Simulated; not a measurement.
# SeRb2Cl6, PBE: a self-consistent calculation at fixed positions

Program: an electronic-structure code (development build), plane waves with its own PAW datasets. The cell is disordered. It was generated, and needn't be a real material.

## Input

Lengths are in Å, energies in eV and positions fractional. Keys for the starting density, mixing and convergence are left out.

```yaml
crystal:
  lattice:
    - [7.750919, -0.0483, 0.059312]
    - [0.359618, 5.620421, -0.373146]
    - [0.372371, -0.677151, 6.482748]
  atoms:
    - { symbol: Se, position: [0.03116, 0.302538, 0.823746] }
    - { symbol: Rb, position: [0.495147, 0.277932, 0.696851] }
    - { symbol: Rb, position: [0.885941, 0.708893, 0.491188] }
    - { symbol: Cl, position: [0.241705, 0.817073, 0.79583] }
    - { symbol: Cl, position: [0.225648, 0.577144, 0.11277] }
    - { symbol: Cl, position: [0.93345, 0.902855, 0.014815] }
    - { symbol: Cl, position: [0.429641, 0.979561, 0.121247] }
    - { symbol: Cl, position: [0.118701, 0.17183, 0.278767] }
    - { symbol: Cl, position: [0.541782, 0.481848, 0.22486] }
kpoints:
  mp_grid: { grid: [3, 3, 3], shift: [0.0, 0.0, 0.0] }
magnetization:
  spin_polarized: false
scf:
  occupations: { method: fermi_dirac }
  lower_state_search: "off"
hamiltonian:
  pseudopotentials: { kind: paw }
  xc: pbe
basis:
  ecutwfc: 420
```

## Result

- Free energy: -18482.2173 eV per cell, -2053.5797 eV per atom (its zero depends on the PAW datasets)
- Energy extrapolated to zero smearing: -18482.0227 eV per cell
- Valence electrons: 76
- k-points at the start of the run: 14
- Spin: not polarised

Electrons near each atom are the smooth valence density's integral over a sphere (radii in Å: Se 1.40, Rb 1.40, Cl 1.28). The spheres may overlap, only waves up to 11 Å⁻¹ are summed, and the values aren't ionic charges.

| Atom | Electrons |
|---|---|
| Se 1 | 14.51 |
| Rb 2 | 7.44 |
| Rb 3 | 7.44 |
| Cl 4 | 6.09 |
| Cl 5 | 5.99 |
| Cl 6 | 6.05 |
| Cl 7 | 6.00 |
| Cl 8 | 6.04 |
| Cl 9 | 6.07 |

Long-wave Fourier components of the smooth valence density, as the integral over the cell of the density times exp(-iG·r), in electrons:

| h k l | d, Å | Re | Im |
|---|---|---|---|
| 1 0 0 | 7.716 | 12.6 | -13.5 |
| 0 0 1 | 6.420 | 13.5 | 4.47 |
| 0 1 0 | 5.553 | -2.84 | -7.17 |
| 1 0 1 | 5.130 | 4.77 | 0.25 |
| 1 0 -1 | 4.761 | 2.61 | -18.6 |
| 1 1 0 | 4.662 | -2.09 | -3.14 |
| 0 1 -1 | 4.604 | -5.90 | -1.21 |
| 1 -1 0 | 4.367 | 4.28 | 0.68 |
| 1 1 -1 | 3.959 | 1.67 | -1.50 |
| 1 -1 1 | 3.949 | -8.60 | 3.10 |
| 0 1 1 | 3.887 | 12.6 | -3.28 |
| 2 0 0 | 3.858 | 19.0 | -0.79 |
| 1 1 1 | 3.610 | 6.63 | -6.10 |
| 2 0 1 | 3.424 | 3.29 | 4.63 |

This state isn't known to be the ground state.
